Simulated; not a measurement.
# H8N4Li4, a composed functional: a self-consistent calculation at fixed positions

Program: an electronic-structure code (development build), plane waves with its own PAW datasets. The cell is a known structure type with other elements put in, at an estimated volume, with no exact symmetry. It was generated, and needn't be a real material.

## Input

Lengths are in Å, energies in eV and positions fractional. Keys for the starting density, mixing and convergence are left out.

```yaml
crystal:
  lattice:
    - [-0.01494446, 5.08368693, 0.01379465]
    - [5.05422115, -0.01494446, 0.00325443]
    - [2.51631758, 2.52029466, -5.14227576]
  atoms:
    - { symbol: H, position: [0.504371, 0.511252, 0.753988] }
    - { symbol: H, position: [0.49827, 0.239867, 0.24938] }
    - { symbol: H, position: [0.753726, 0.700695, 0.772782] }
    - { symbol: H, position: [0.290108, 0.501451, 0.230547] }
    - { symbol: "N", position: [0.376558, 0.354895, 0.75958] }
    - { symbol: "N", position: [0.693758, 0.133202, 0.220197] }
    - { symbol: "N", position: [0.892793, 0.879326, 0.753942] }
    - { symbol: "N", position: [0.12629, 0.631273, 0.225669] }
    - { symbol: Li, position: [0.981874, 0.001011, 0.993131] }
    - { symbol: Li, position: [0.74811, 0.252731, 0.486489] }
    - { symbol: Li, position: [0.498907, 0.006453, 0.007599] }
    - { symbol: Li, position: [0.970815, 0.48693, 0.013514] }
    - { symbol: H, position: [0.310191, 0.419923, 0.613307] }
    - { symbol: H, position: [0.619712, 0.95535, 0.353688] }
    - { symbol: H, position: [0.070823, 0.952881, 0.623171] }
    - { symbol: H, position: [0.045958, 0.666591, 0.394636] }
kpoints:
  mp_grid: { grid: [4, 4, 4], shift: [0.0, 0.5, 0.0] }
magnetization:
  spin_polarized: false
scf:
  occupations: { method: fermi_dirac }
  lower_state_search: "off"
hamiltonian:
  pseudopotentials: { kind: paw }
  xc: { exchange: r2scan, correlation: pbe }
basis:
  ecutwfc: 500
```

## Result

- Free energy: -2495.4322 eV per cell, -155.9645 eV per atom (its zero depends on the PAW datasets)
- Energy extrapolated to zero smearing: -2495.4322 eV per cell
- Valence electrons: 40
- k-points at the start of the run: 32
- Spin: not polarised

Electrons near each atom are the smooth valence density's integral over a sphere (radii in Å: H 0.66, N 1.02, Li 1.40). The spheres may overlap, only waves up to 11 Å⁻¹ are summed, and the values aren't ionic charges.

| Atom | Electrons |
|---|---|
| H 1 | 1.01 |
| H 2 | 0.82 |
| H 3 | 0.87 |
| H 4 | 0.90 |
| N 5 | 5.29 |
| N 6 | 5.40 |
| N 7 | 5.38 |
| N 8 | 5.19 |
| Li 9 | 3.38 |
| Li 10 | 2.99 |
| Li 11 | 2.97 |
| Li 12 | 3.38 |
| H 13 | 0.94 |
| H 14 | 1.26 |
| H 15 | 1.25 |
| H 16 | 0.90 |

Long-wave Fourier components of the smooth valence density, as its integral over the cell times exp(-iG·r), in electrons:

| h k l | d, Å | Re | Im |
|---|---|---|---|
| 0 0 1 | 5.151 | 4.84 | -0.28 |
| 1 0 0 | 4.569 | 3.15 | 2.98 |
| 1 0 1 | 4.549 | 2.88 | -1.71 |
| 0 1 0 | 4.540 | 1.56 | -2.41 |
| 0 1 1 | 4.535 | 1.50 | 1.61 |
| 1 -1 0 | 3.595 | -2.57 | 0.31 |
| 1 1 1 | 3.574 | -2.75 | -0.55 |
| 1 -1 -1 | 2.952 | -3.16 | -16.1 |
| 1 -1 1 | 2.944 | 1.39 | 16.5 |
| 1 1 0 | 2.943 | 1.97 | 15.6 |
| 1 1 2 | 2.930 | -0.38 | -15.2 |
| 1 0 -1 | 2.853 | 0.78 | -0.18 |
| 0 1 -1 | 2.842 | 2.32 | 0.88 |
| 0 1 2 | 2.839 | 1.91 | -1.38 |

This state isn't known to be the ground state.
